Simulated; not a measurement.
# La4V2O10, r2SCAN +U: a self-consistent calculation at fixed positions

Program: an electronic-structure code (development build), plane waves with its own PAW datasets. The cell is a known structure type with other elements put in, at an estimated volume. It was generated, and needn't be a real material.

## Input

Lengths are in Å, energies in eV and positions fractional. Keys for the starting density, mixing and convergence are left out.

```yaml
crystal:
  lattice:
    - [0.0, 5.706921, 0.0]
    - [5.70448, -2.853461, 0.0]
    - [2.952996, 0.0, -7.45462]
  atoms:
    - { symbol: La, position: [0.631, 0.2594, 0.7804] }
    - { symbol: La, position: [0.3716, 0.7406, 0.7196] }
    - { symbol: La, position: [0.369, 0.7406, 0.2196] }
    - { symbol: La, position: [0.6284, 0.2594, 0.2804] }
    - { symbol: V, position: [0.0, 0.0, 0.0] }
    - { symbol: V, position: [0.0, 0.0, 0.5] }
    - { symbol: O, position: [0.029, 0.38, 0.344] }
    - { symbol: O, position: [0.649, 0.62, 0.156] }
    - { symbol: O, position: [0.971, 0.62, 0.656] }
    - { symbol: O, position: [0.351, 0.38, 0.844] }
    - { symbol: O, position: [0.261, 0.836, 0.944] }
    - { symbol: O, position: [0.425, 0.164, 0.556] }
    - { symbol: O, position: [0.739, 0.164, 0.056] }
    - { symbol: O, position: [0.575, 0.836, 0.444] }
    - { symbol: O, position: [0.805, 0.0, 0.75] }
    - { symbol: O, position: [0.195, 0.0, 0.25] }
kpoints:
  mp_grid: { grid: [4, 4, 3], shift: [0.0, 0.5, 0.0] }
magnetization:
  spin_polarized: false
scf:
  occupations: { method: fermi_dirac, width: 0.0156 }
  lower_state_search: "off"
hamiltonian:
  pseudopotentials: { kind: paw }
  xc: r2scan
  hubbard:
    projectors: all-electron-ortho-atomic
    sites: [{ species: V, l: d, u_eff: 5.71 }]
basis:
  ecutwfc: 500
```

## Result

- Free energy: -36583.0230 eV per cell, -2286.4389 eV per atom (its zero depends on the PAW datasets)
- Energy extrapolated to zero smearing: -36583.0190 eV per cell
- Valence electrons: 130
- k-points at the start of the run: 16
- Spin: not polarised

Electrons near each atom are the smooth valence density's integral over a sphere (radii in Å: La 1.40, V 1.40, O 0.95). The spheres may overlap, only waves up to 11 Å⁻¹ are summed, and the values aren't ionic charges.

| Atom | Electrons |
|---|---|
| La 1 | 8.64 |
| La 2 | 8.64 |
| La 3 | 8.64 |
| La 4 | 8.64 |
| V 5 | 11.50 |
| V 6 | 11.50 |
| O 7 | 5.73 |
| O 8 | 5.73 |
| O 9 | 5.73 |
| O 10 | 5.73 |
| O 11 | 5.72 |
| O 12 | 5.72 |
| O 13 | 5.72 |
| O 14 | 5.72 |
| O 15 | 5.66 |
| O 16 | 5.66 |

Eigenvalues of the Hubbard occupation matrices (for one spin):

- V 5 3d: 0.05 0.07 0.17 0.26 0.96
- V 6 3d: 0.05 0.07 0.17 0.26 0.96

Long-wave Fourier components of the smooth valence density, as its integral over the cell times exp(-iG·r), in electrons:

| h k l | d, Å | Re | Im |
|---|---|---|---|
| 0 1 0 | 5.303 | 26.0 | 0.00 |
| 1 0 0 | 5.026 | -1.69 | 0.00 |
| 1 -1 0 | 5.026 | -1.69 | 0.00 |
| 1 -1 -1 | 4.551 | 0.38 | 0.00 |
| 1 0 1 | 4.551 | -0.38 | 0.00 |
| 1 0 -1 | 3.866 | -1.71 | 0.00 |
| 1 -1 1 | 3.866 | 1.71 | 0.00 |
| 0 1 2 | 3.772 | 33.1 | 0.00 |
| 0 0 2 | 3.727 | -4.76 | 0.00 |
| 1 0 2 | 3.280 | 24.3 | 0.00 |
| 1 -1 -2 | 3.280 | 24.3 | 0.00 |
| 1 -2 -1 | 3.151 | 1.82 | 0.00 |
| 1 1 1 | 3.151 | -1.82 | 0.00 |
| 1 1 0 | 3.006 | 22.9 | 0.00 |

This state isn't known to be the ground state.
